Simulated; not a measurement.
# F8Cu4, LDA +U: a self-consistent calculation at fixed positions

Program: an electronic-structure code (development build), plane waves with its own PAW datasets. The cell is a known structure type with other elements put in, at an estimated volume. It was generated, and needn't be a real material.

## Input

Lengths are in Å, energies in eV and positions fractional. Keys for the starting density, mixing and convergence are left out.

```yaml
crystal:
  lattice:
    - [5.1724573, 0.0, 0.0]
    - [0.0, 5.23477308, 0.0]
    - [-0.85869859, 0.0, 5.27315784]
  atoms:
    - { symbol: F, position: [0.07, 0.3317, 0.3447] }
    - { symbol: F, position: [0.93, 0.8317, 0.1553] }
    - { symbol: F, position: [0.93, 0.6683, 0.6553] }
    - { symbol: F, position: [0.07, 0.1683, 0.8447] }
    - { symbol: F, position: [0.4496, 0.7569, 0.4792] }
    - { symbol: F, position: [0.5504, 0.2569, 0.0208] }
    - { symbol: F, position: [0.5504, 0.2431, 0.5208] }
    - { symbol: F, position: [0.4496, 0.7431, 0.9792] }
    - { symbol: Cu, position: [0.2754, 0.0395, 0.2083] }
    - { symbol: Cu, position: [0.7246, 0.5395, 0.2917] }
    - { symbol: Cu, position: [0.7246, 0.9605, 0.7917] }
    - { symbol: Cu, position: [0.2754, 0.4605, 0.7083] }
kpoints:
  mp_grid: { grid: [4, 4, 4], shift: [0.5, 0.5, 0.0] }
magnetization:
  spin_polarized: false
scf:
  occupations: { method: fermi_dirac, width: 0.0714 }
  lower_state_search: "off"
hamiltonian:
  pseudopotentials: { kind: paw }
  xc: lda
  hubbard:
    projectors: all-electron-ortho-atomic
    sites: [{ species: Cu, l: d, u_eff: 1.38 }]
basis:
  ecutwfc: 420
```

## Result

- Free energy: -32563.6327 eV per cell, -2713.6361 eV per atom (its zero depends on the PAW datasets)
- Energy extrapolated to zero smearing: -32563.4895 eV per cell
- Valence electrons: 132
- k-points at the start of the run: 16
- Spin: not polarised

Electrons near each atom are the smooth valence density's integral over a sphere (radii in Å: F 0.96, Cu 1.40). The spheres may overlap, only waves up to 11 Å⁻¹ are summed, and the values aren't ionic charges.

| Atom | Electrons |
|---|---|
| F 1 | 6.62 |
| F 2 | 6.62 |
| F 3 | 6.62 |
| F 4 | 6.62 |
| F 5 | 6.62 |
| F 6 | 6.62 |
| F 7 | 6.62 |
| F 8 | 6.62 |
| Cu 9 | 18.18 |
| Cu 10 | 18.18 |
| Cu 11 | 18.18 |
| Cu 12 | 18.18 |

Eigenvalues of the Hubbard occupation matrices (for one spin):

- Cu 9 3d: 0.82 0.88 0.98 0.99 1.00
- Cu 10 3d: 0.82 0.88 0.98 0.99 1.00
- Cu 11 3d: 0.82 0.88 0.98 0.99 1.00
- Cu 12 3d: 0.82 0.88 0.98 0.99 1.00

Long-wave Fourier components of the smooth valence density, as its integral over the cell times exp(-iG·r), in electrons:

| h k l | d, Å | Re | Im |
|---|---|---|---|
| 1 0 0 | 5.105 | -11.9 | 0.00 |
| 0 1 1 | 3.715 | 21.2 | 0.00 |
| 0 1 -1 | 3.715 | 21.2 | 0.00 |
| 1 1 0 | 3.655 | -16.4 | 0.00 |
| 1 -1 0 | 3.655 | 16.4 | 0.00 |
| 1 1 -1 | 3.180 | 54.7 | 0.00 |
| 1 -1 -1 | 3.180 | 54.7 | 0.00 |
| 1 1 1 | 2.854 | -44.6 | 0.00 |
| 1 -1 1 | 2.854 | -44.6 | 0.00 |
| 0 0 2 | 2.637 | -35.0 | 0.00 |
| 0 2 0 | 2.617 | 17.3 | 0.00 |
| 2 0 0 | 2.553 | -22.4 | 0.00 |
| 1 0 -2 | 2.513 | -0.18 | 0.00 |
| 0 1 2 | 2.355 | 3.85 | 0.00 |

This state isn't known to be the ground state.
